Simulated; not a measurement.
# CrCl2, LDA: a self-consistent calculation at fixed positions

Program: an electronic-structure code (development build), plane waves with its own PAW datasets. The cell is a known structure type with other elements put in, at an estimated volume. It was generated, and needn't be a real material.

## Input

Lengths are in Å, energies in eV and positions fractional. Keys for the starting density, mixing and convergence are left out.

```yaml
crystal:
  lattice:
    - [1.08999982, -1.58714226, -3.13349783]
    - [0.0, 1.92538509, -3.13349783]
    - [5.1145774, 1.58714226, 3.13349783]
  atoms:
    - { symbol: Cr, position: [0.0, 0.0, 0.0] }
    - { symbol: Cl, position: [0.25, 0.25, 0.75] }
    - { symbol: Cl, position: [0.75, 0.75, 0.25] }
kpoints:
  mp_grid: { grid: [6, 6, 3], shift: [0.5, 0.5, 0.0] }
magnetization:
  spin_polarized: false
scf:
  occupations: { method: fermi_dirac }
  lower_state_search: "off"
hamiltonian:
  pseudopotentials: { kind: paw }
  xc: lda
basis:
  ecutwfc: 420
```

## Result

- Free energy: -5411.5433 eV per cell, -1803.8478 eV per atom (its zero depends on the PAW datasets)
- Energy extrapolated to zero smearing: -5411.4190 eV per cell
- Valence electrons: 28
- k-points at the start of the run: 33
- Spin: not polarised

Electrons near each atom are the smooth valence density's integral over a sphere (radii in Å: Cr 1.40, Cl 1.28). The spheres may overlap, only waves up to 11 Å⁻¹ are summed, and the values aren't ionic charges.

| Atom | Electrons |
|---|---|
| Cr 1 | 12.91 |
| Cl 2 | 6.13 |
| Cl 3 | 6.13 |

Long-wave Fourier components of the smooth valence density, as the integral over the cell of the density times exp(-iG·r), in electrons:

| h k l | d, Å | Re | Im |
|---|---|---|---|
| 0 0 1 | 5.830 | 12.2 | 0.00 |
| 0 1 0 | 3.134 | 9.57 | 0.00 |
| 1 0 0 | 3.134 | 9.57 | 0.00 |
| 1 1 -1 | 3.134 | 9.57 | 0.00 |
| 0 1 -1 | 2.993 | 2.43 | 0.00 |
| 1 0 -1 | 2.993 | 2.43 | 0.00 |
| 1 1 0 | 2.993 | 2.43 | 0.00 |
| 0 0 2 | 2.915 | 2.54 | 0.00 |
| 0 1 1 | 2.574 | 13.7 | 0.00 |
| 1 0 1 | 2.574 | 13.7 | 0.00 |
| 1 1 -2 | 2.574 | 13.7 | 0.00 |
| 0 1 -2 | 2.355 | 7.73 | 0.00 |
| 1 0 -2 | 2.355 | 7.73 | 0.00 |
| 1 1 1 | 2.355 | 7.73 | 0.00 |

This state isn't known to be the ground state. Spin polarisation was switched off, and a magnetic state may lie much lower.
